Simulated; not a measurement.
# Lu2N4Cl4, a composed functional: a self-consistent calculation at fixed positions

Program: an electronic-structure code (development build), plane waves with its own PAW datasets. The cell is a slab in vacuum. It was generated, and needn't be a real material.

## Input

Lengths are in Å, energies in eV and positions fractional. Keys for the starting density, mixing and convergence are left out.

```yaml
crystal:
  lattice:
    - [5.998188, 0.0, 0.0]
    - [0.127151, 3.92953, 0.0]
    - [0.0, 0.0, 25.64689604]
  atoms:
    - { symbol: Lu, position: [0.023894, 0.02034, 0.38736933] }
    - { symbol: Lu, position: [0.961372, 0.91743, 0.60910163] }
    - { symbol: "N", position: [0.254469, 0.982123, 0.33142412] }
    - { symbol: "N", position: [0.232877, 0.964823, 0.55624751] }
    - { symbol: "N", position: [0.744698, 0.989676, 0.44630099] }
    - { symbol: "N", position: [0.696085, 0.985549, 0.66857588] }
    - { symbol: Cl, position: [0.227903, 0.474046, 0.43533496] }
    - { symbol: Cl, position: [0.177911, 0.480601, 0.66840324] }
    - { symbol: Cl, position: [0.802717, 0.501042, 0.33974599] }
    - { symbol: Cl, position: [0.719327, 0.469417, 0.56017564] }
kpoints:
  mp_grid: { grid: [3, 5, 1], shift: [0.5, 0.5, 0.0] }
magnetization:
  spin_polarized: false
scf:
  occupations: { method: fermi_dirac, width: 0.0114 }
  lower_state_search: "off"
hamiltonian:
  pseudopotentials: { kind: paw }
  xc: { exchange: { b88: 0.68, rpbe: 0.32 }, correlation: pbe }
efield:
  axis: 3
  dipole_correction: true
basis:
  ecutwfc: 420
```

## Result

- Free energy: -35383.2425 eV per cell, -3538.3243 eV per atom (its zero depends on the PAW datasets)
- Energy extrapolated to zero smearing: -35383.2355 eV per cell
- Valence electrons: 98
- k-points at the start of the run: 8
- Spin: not polarised

Electrons near each atom are the smooth valence density's integral over a sphere (radii in Å: Lu 1.40, N 1.02, Cl 1.28). The spheres may overlap, only waves up to 11 Å⁻¹ are summed, and the values aren't ionic charges.

| Atom | Electrons |
|---|---|
| Lu 1 | 23.17 |
| Lu 2 | 22.97 |
| N 3 | 4.33 |
| N 4 | 4.26 |
| N 5 | 4.18 |
| N 6 | 4.20 |
| Cl 7 | 6.21 |
| Cl 8 | 6.15 |
| Cl 9 | 6.19 |
| Cl 10 | 6.15 |

Long-wave Fourier components of the smooth valence density, as its integral over the cell times exp(-iG·r), in electrons:

| h k l | d, Å | Re | Im |
|---|---|---|---|
| 0 0 1 | 25.647 | -72.2 | -0.35 |
| 0 0 2 | 12.823 | 14.1 | 0.68 |
| 0 0 3 | 8.549 | 35.7 | -0.32 |
| 0 0 4 | 6.412 | -51.0 | -1.27 |
| 1 0 0 | 5.995 | 46.2 | 1.92 |
| 1 0 1 | 5.838 | -39.7 | -3.58 |
| 1 0 -1 | 5.838 | -29.3 | -0.12 |
| 1 0 2 | 5.431 | 14.9 | 3.50 |
| 1 0 -2 | 5.431 | -2.48 | -0.90 |
| 0 0 5 | 5.129 | 36.1 | 3.15 |
| 1 0 3 | 4.908 | 14.1 | -1.00 |
| 1 0 -3 | 4.908 | 31.9 | 1.12 |
| 1 0 4 | 4.379 | -33.2 | -2.38 |
| 1 0 -4 | 4.379 | -44.0 | -0.74 |

This state isn't known to be the ground state.
